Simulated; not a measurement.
# ICd4P3Ga, PBE: a self-consistent calculation at fixed positions

Program: an electronic-structure code (development build), plane waves with its own PAW datasets. The cell is a crystal's, with a point defect. It was generated, and needn't be a real material.

## Input

Lengths are in Å, energies in eV and positions fractional. Keys for the starting density, mixing and convergence are left out.

```yaml
crystal:
  lattice:
    - [4.662512, -0.065393, 0.035265]
    - [-2.387888, 3.971996, -0.119615]
    - [-2.254598, 1.026781, 12.414618]
  atoms:
    - { symbol: I, position: [0.490668, 0.517898, 0.500306] }
    - { symbol: Cd, position: [0.090901, 0.903355, 0.266029] }
    - { symbol: Cd, position: [0.895233, 0.086297, 0.729307] }
    - { symbol: Cd, position: [0.323092, 0.686433, 0.90211] }
    - { symbol: Cd, position: [0.719432, 0.312171, 0.095386] }
    - { symbol: P, position: [0.227368, 0.773892, 0.684624] }
    - { symbol: P, position: [0.748604, 0.214835, 0.31505] }
    - { symbol: P, position: [0.994172, 0.992833, 0.998348] }
    - { symbol: Ga, position: [0.360458, 0.5898, 0.124812] }
kpoints:
  mp_grid: { grid: [5, 5, 2], shift: [0.0, 0.0, 0.5] }
magnetization:
  spin_polarized: false
scf:
  occupations: { method: gaussian, width: 0.0193 }
  lower_state_search: "off"
hamiltonian:
  pseudopotentials: { kind: paw }
  xc: pbe
basis:
  ecutwfc: 420
```

## Result

- Free energy: -46578.4128 eV per cell, -5175.3792 eV per atom (its zero depends on the PAW datasets)
- Energy extrapolated to zero smearing: -46578.4118 eV per cell
- Valence electrons: 125
- k-points at the start of the run: 25
- Spin: not polarised

Electrons near each atom are the smooth valence density's integral over a sphere (radii in Å: I 1.40, Cd 1.40, P 1.39, Ga 1.40). The spheres may overlap, only waves up to 11 Å⁻¹ are summed, and the values aren't ionic charges.

| Atom | Electrons |
|---|---|
| I 1 | 14.97 |
| Cd 2 | 18.69 |
| Cd 3 | 18.63 |
| Cd 4 | 18.67 |
| Cd 5 | 18.82 |
| P 6 | 4.16 |
| P 7 | 4.12 |
| P 8 | 4.24 |
| Ga 9 | 11.91 |

Long-wave Fourier components of the smooth valence density, as its integral over the cell times exp(-iG·r), in electrons:

| h k l | d, Å | Re | Im |
|---|---|---|---|
| 0 0 1 | 12.453 | 20.9 | -8.65 |
| 0 0 2 | 6.226 | -8.98 | -12.5 |
| 0 0 3 | 4.151 | -8.82 | -7.00 |
| 1 -1 -1 | 4.019 | 5.33 | 7.09 |
| 1 -1 0 | 3.999 | -0.71 | 15.5 |
| 1 0 0 | 3.934 | -0.14 | -6.08 |
| 0 1 0 | 3.934 | -2.97 | 7.87 |
| 1 0 -1 | 3.887 | 0.97 | -5.79 |
| 0 1 1 | 3.811 | -4.97 | 8.81 |
| 0 1 -1 | 3.694 | -4.12 | -3.61 |
| 1 -1 -2 | 3.672 | 1.83 | 2.12 |
| 1 0 1 | 3.630 | -3.02 | -2.02 |
| 1 -1 1 | 3.627 | -56.6 | 7.36 |
| 1 0 -2 | 3.520 | -54.9 | -2.71 |

This state isn't known to be the ground state.
